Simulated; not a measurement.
# Zr2Os2, PBE: a self-consistent calculation at fixed positions

Program: an electronic-structure code (development build), plane waves with its own PAW datasets. The cell is strained, with displaced atoms. It was generated, and needn't be a real material.

## Input

Lengths are in Å, energies in eV and positions fractional. Keys for the starting density, mixing and convergence are left out.

```yaml
crystal:
  lattice:
    - [6.519521, -0.006229, 0.074657]
    - [-0.003114, 3.343232, 0.000852]
    - [0.037328, 0.000852, 3.290458]
  atoms:
    - { symbol: Zr, position: [0.252734, 0.503032, 0.504993] }
    - { symbol: Zr, position: [0.743427, 0.507491, 0.519423] }
    - { symbol: Os, position: [0.999238, 0.986872, 0.978994] }
    - { symbol: Os, position: [0.508112, 0.01643, 0.011255] }
kpoints:
  mp_grid: { grid: [3, 5, 6], shift: [0.0, 0.5, 0.0] }
magnetization:
  spin_polarized: false
scf:
  occupations: { method: fermi_dirac, width: 0.0139 }
  lower_state_search: "off"
hamiltonian:
  pseudopotentials: { kind: paw }
  xc: pbe
basis:
  ecutwfc: 420
```

## Result

- Free energy: -31138.6289 eV per cell, -7784.6572 eV per atom (its zero depends on the PAW datasets)
- Energy extrapolated to zero smearing: -31138.6279 eV per cell
- Valence electrons: 56
- k-points at the start of the run: 46
- Spin: not polarised

Electrons near each atom are the smooth valence density's integral over a sphere (radii in Å: Zr 1.40, Os 1.40). The spheres may overlap, only waves up to 11 Å⁻¹ are summed, and the values aren't ionic charges.

| Atom | Electrons |
|---|---|
| Zr 1 | 10.18 |
| Zr 2 | 10.25 |
| Os 3 | 14.79 |
| Os 4 | 14.86 |

Long-wave Fourier components of the smooth valence density, as its integral over the cell times exp(-iG·r), in electrons:

| h k l | d, Å | Re | Im |
|---|---|---|---|
| 1 0 0 | 6.518 | -0.56 | 0.78 |
| 0 1 0 | 3.343 | 6.73 | 0.24 |
| 0 0 1 | 3.290 | 6.68 | 1.64 |
| 2 0 0 | 3.259 | 6.67 | -1.24 |
| 1 -1 0 | 2.977 | 0.49 | -1.18 |
| 1 1 0 | 2.973 | 0.24 | 2.18 |
| 1 0 1 | 2.964 | -0.22 | 2.34 |
| 1 0 -1 | 2.910 | 0.76 | -1.24 |
| 0 1 1 | 2.345 | 21.3 | -0.65 |
| 0 1 -1 | 2.344 | 21.6 | -0.18 |
| 2 0 1 | 2.342 | 21.4 | -0.64 |
| 2 -1 0 | 2.336 | 21.4 | 0.00 |
| 2 1 0 | 2.332 | 21.2 | -0.81 |
| 2 0 -1 | 2.289 | 20.6 | -0.18 |

This state isn't known to be the ground state.
